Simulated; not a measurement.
# Au4I4, HSE06: a self-consistent calculation at fixed positions

Program: an electronic-structure code (development build), plane waves with its own PAW datasets. The cell is strained, with displaced atoms. It was generated, and needn't be a real material.

## Input

Lengths are in Å, energies in eV and positions fractional. Keys for the starting density, mixing and convergence are left out.

```yaml
crystal:
  lattice:
    - [4.368329, -0.080056, -0.02349]
    - [-0.080056, 4.385327, 0.037043]
    - [-0.074143, 0.11692, 13.926723]
  atoms:
    - { symbol: Au, position: [0.011685, 0.994856, 0.998476] }
    - { symbol: Au, position: [0.49426, 0.999468, 0.501549] }
    - { symbol: Au, position: [0.502175, 0.49513, 0.000769] }
    - { symbol: Au, position: [0.995633, 0.504672, 0.499944] }
    - { symbol: I, position: [0.257104, 0.250839, 0.159726] }
    - { symbol: I, position: [0.236697, 0.24424, 0.653995] }
    - { symbol: I, position: [0.741663, 0.752768, 0.348633] }
    - { symbol: I, position: [0.753713, 0.737797, 0.847635] }
kpoints:
  mp_grid: { grid: [3, 3, 1], shift: [0, 0, 0] }
magnetization:
  spin_polarized: false
scf:
  occupations: { method: fermi_dirac }
hamiltonian:
  pseudopotentials: { kind: paw }
  xc: hse06
basis:
  ecutwfc: 420
```

## Result

The hybrid ran on the mesh above. Its free energy and density were then corrected to a 4×4×2 mesh, by adding the change that a PBE run showed between the two meshes.

- Free energy: -82680.0224 eV per cell, -10335.0028 eV per atom (its zero depends on the PAW datasets)
- Valence electrons: 144
- k-points at the start of the run: 5
- Spin: not polarised

Electrons near each atom are the smooth valence density's integral over a sphere (radii in Å: Au 1.40, I 1.40). The spheres may overlap, only waves up to 11 Å⁻¹ are summed, and the values aren't ionic charges.

| Atom | Electrons |
|---|---|
| Au 1 | 17.78 |
| Au 2 | 17.79 |
| Au 3 | 17.82 |
| Au 4 | 17.83 |
| I 5 | 15.09 |
| I 6 | 15.11 |
| I 7 | 15.12 |
| I 8 | 15.13 |

Long-wave Fourier components of the smooth valence density, as its integral over the cell times exp(-iG·r), in electrons:

| h k l | d, Å | Re | Im |
|---|---|---|---|
| 0 0 1 | 13.925 | -0.58 | -0.01 |
| 0 0 2 | 6.962 | 47.0 | 0.53 |
| 0 0 3 | 4.642 | -0.36 | 1.83 |
| 0 1 0 | 4.383 | -0.36 | 0.47 |
| 1 0 0 | 4.366 | 0.09 | -0.98 |
| 0 1 1 | 4.200 | -1.28 | -0.34 |
| 1 0 -1 | 4.178 | -0.07 | -2.63 |
| 0 1 -1 | 4.161 | -0.70 | 0.01 |
| 1 0 1 | 4.154 | -0.70 | 1.73 |
| 0 1 2 | 3.737 | -44.1 | 0.99 |
| 1 0 -2 | 3.716 | 43.9 | 0.53 |
| 1 0 2 | 3.682 | -43.8 | 0.33 |
| 0 1 -2 | 3.682 | 43.8 | 2.74 |
| 0 0 4 | 3.481 | 19.0 | 1.88 |

This state isn't known to be the ground state.
